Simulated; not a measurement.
# S4Cs4Rh2, a composed functional: a self-consistent calculation at fixed positions

Program: an electronic-structure code (development build), plane waves with its own PAW datasets. The cell is a known structure type with other elements put in, at an estimated volume. It was generated, and needn't be a real material.

## Input

Lengths are in Å, energies in eV and positions fractional. Keys for the starting density, mixing and convergence are left out.

```yaml
crystal:
  lattice:
    - [0.0, 0.0, 6.355598]
    - [7.18753, 0.0, 0.0]
    - [3.593765, 6.633245, -3.177799]
  atoms:
    - { symbol: S, position: [0.8996, 0.2877, 0.7992] }
    - { symbol: S, position: [0.1004, 0.7123, 0.2008] }
    - { symbol: S, position: [0.6004, 0.0869, 0.2008] }
    - { symbol: S, position: [0.3996, 0.9131, 0.7992] }
    - { symbol: Cs, position: [0.14885, 0.19605, 0.2977] }
    - { symbol: Cs, position: [0.85115, 0.80395, 0.7023] }
    - { symbol: Cs, position: [0.35115, 0.49375, 0.7023] }
    - { symbol: Cs, position: [0.64885, 0.50625, 0.2977] }
    - { symbol: Rh, position: [0.25, 0.0, 0.0] }
    - { symbol: Rh, position: [0.75, 0.0, 0.0] }
kpoints:
  mp_grid: { grid: [3, 3, 3], shift: [0.0, 0.0, 0.0] }
magnetization:
  spin_polarized: false
scf:
  occupations: { method: cold, width: 0.2548 }
  lower_state_search: "off"
hamiltonian:
  pseudopotentials: { kind: paw }
  xc: { exchange: r2scan, correlation: pbe }
basis:
  ecutwfc: 500
```

## Result

- Free energy: -39202.2331 eV per cell, -3920.2233 eV per atom (its zero depends on the PAW datasets)
- Energy extrapolated to zero smearing: -39202.2271 eV per cell
- Valence electrons: 94
- k-points at the start of the run: 8
- Spin: not polarised

Electrons near each atom are the smooth valence density's integral over a sphere (radii in Å: S 1.32, Cs 1.40, Rh 1.40). The spheres may overlap, only waves up to 11 Å⁻¹ are summed, and the values aren't ionic charges.

| Atom | Electrons |
|---|---|
| S 1 | 5.34 |
| S 2 | 5.34 |
| S 3 | 5.34 |
| S 4 | 5.34 |
| Cs 5 | 6.72 |
| Cs 6 | 6.72 |
| Cs 7 | 6.72 |
| Cs 8 | 6.72 |
| Rh 9 | 16.09 |
| Rh 10 | 16.09 |

Long-wave Fourier components of the smooth valence density, as its integral over the cell times exp(-iG·r), in electrons:

| h k l | d, Å | Re | Im |
|---|---|---|---|
| 0 0 1 | 6.633 | 28.9 | 0.00 |
| 0 1 0 | 6.320 | 27.7 | 0.00 |
| 0 1 1 | 6.320 | 27.7 | 0.00 |
| 1 1 1 | 3.868 | -0.84 | 0.00 |
| 1 1 -1 | 3.868 | 0.84 | 0.00 |
| 1 -1 0 | 3.868 | 0.84 | 0.00 |
| 1 -1 -2 | 3.868 | -0.84 | 0.00 |
| 0 1 2 | 3.766 | 32.1 | 0.00 |
| 0 1 -1 | 3.766 | 32.1 | 0.00 |
| 0 2 1 | 3.594 | 8.36 | 0.00 |
| 0 0 2 | 3.317 | 0.84 | 0.00 |
| 2 0 -1 | 3.178 | 2.63 | 0.00 |
| 0 2 0 | 3.160 | 21.0 | 0.00 |
| 0 2 2 | 3.160 | 21.0 | 0.00 |

This state isn't known to be the ground state.
